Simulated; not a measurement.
# AgCd2Au, revPBE: a self-consistent calculation at fixed positions

Program: an electronic-structure code (development build), plane waves with its own PAW datasets. The cell is strained, with displaced atoms. It was generated, and needn't be a real material.

## Input

Lengths are in Å, energies in eV and positions fractional. Keys for the starting density, mixing and convergence are left out.

```yaml
crystal:
  lattice:
    - [0.00228, 3.284567, 3.292163]
    - [3.296941, -0.001685, 3.296129]
    - [3.299132, 3.290723, -0.003876]
  atoms:
    - { symbol: Ag, position: [0.999942, 0.030559, 0.952458] }
    - { symbol: Cd, position: [0.223145, 0.222223, 0.245607] }
    - { symbol: Cd, position: [0.782349, 0.76905, 0.699855] }
    - { symbol: Au, position: [0.557448, 0.471657, 0.475316] }
kpoints:
  mp_grid: { grid: [5, 5, 5], shift: [0.0, 0.0, 0.0] }
magnetization:
  spin_polarized: false
scf:
  occupations: { method: fermi_dirac }
  lower_state_search: "off"
hamiltonian:
  pseudopotentials: { kind: paw }
  xc: revpbe
basis:
  ecutwfc: 420
```

## Result

- Free energy: -37276.0847 eV per cell, -9319.0212 eV per atom (its zero depends on the PAW datasets)
- Energy extrapolated to zero smearing: -37276.0677 eV per cell
- Valence electrons: 78
- k-points at the start of the run: 63
- Spin: not polarised

Electrons near each atom are the smooth valence density's integral over a sphere (radii in Å: Ag 1.40, Cd 1.40, Au 1.40). The spheres may overlap, only waves up to 11 Å⁻¹ are summed, and the values aren't ionic charges.

| Atom | Electrons |
|---|---|
| Ag 1 | 18.16 |
| Cd 2 | 18.93 |
| Cd 3 | 18.88 |
| Au 4 | 17.96 |

Long-wave Fourier components of the smooth valence density, as its integral over the cell times exp(-iG·r), in electrons:

| h k l | d, Å | Re | Im |
|---|---|---|---|
| 0 0 1 | 3.808 | -4.20 | 1.39 |
| 0 1 0 | 3.805 | 5.10 | -5.13 |
| 1 1 1 | 3.802 | -5.15 | 0.90 |
| 1 0 0 | 3.799 | 7.23 | 4.84 |
| 0 1 1 | 3.297 | -2.63 | -0.06 |
| 1 1 0 | 3.296 | -1.31 | -5.16 |
| 1 0 1 | 3.288 | -2.93 | -3.00 |
| 1 2 1 | 2.331 | 38.9 | 4.75 |
| 1 0 -1 | 2.331 | 37.6 | -11.2 |
| 0 1 -1 | 2.331 | 38.4 | -7.53 |
| 1 1 2 | 2.330 | 38.5 | 12.6 |
| 1 -1 0 | 2.327 | 39.2 | -3.59 |
| 2 1 1 | 2.325 | 38.1 | 1.03 |
| 1 1 -1 | 1.989 | 9.08 | -2.94 |

This state isn't known to be the ground state.
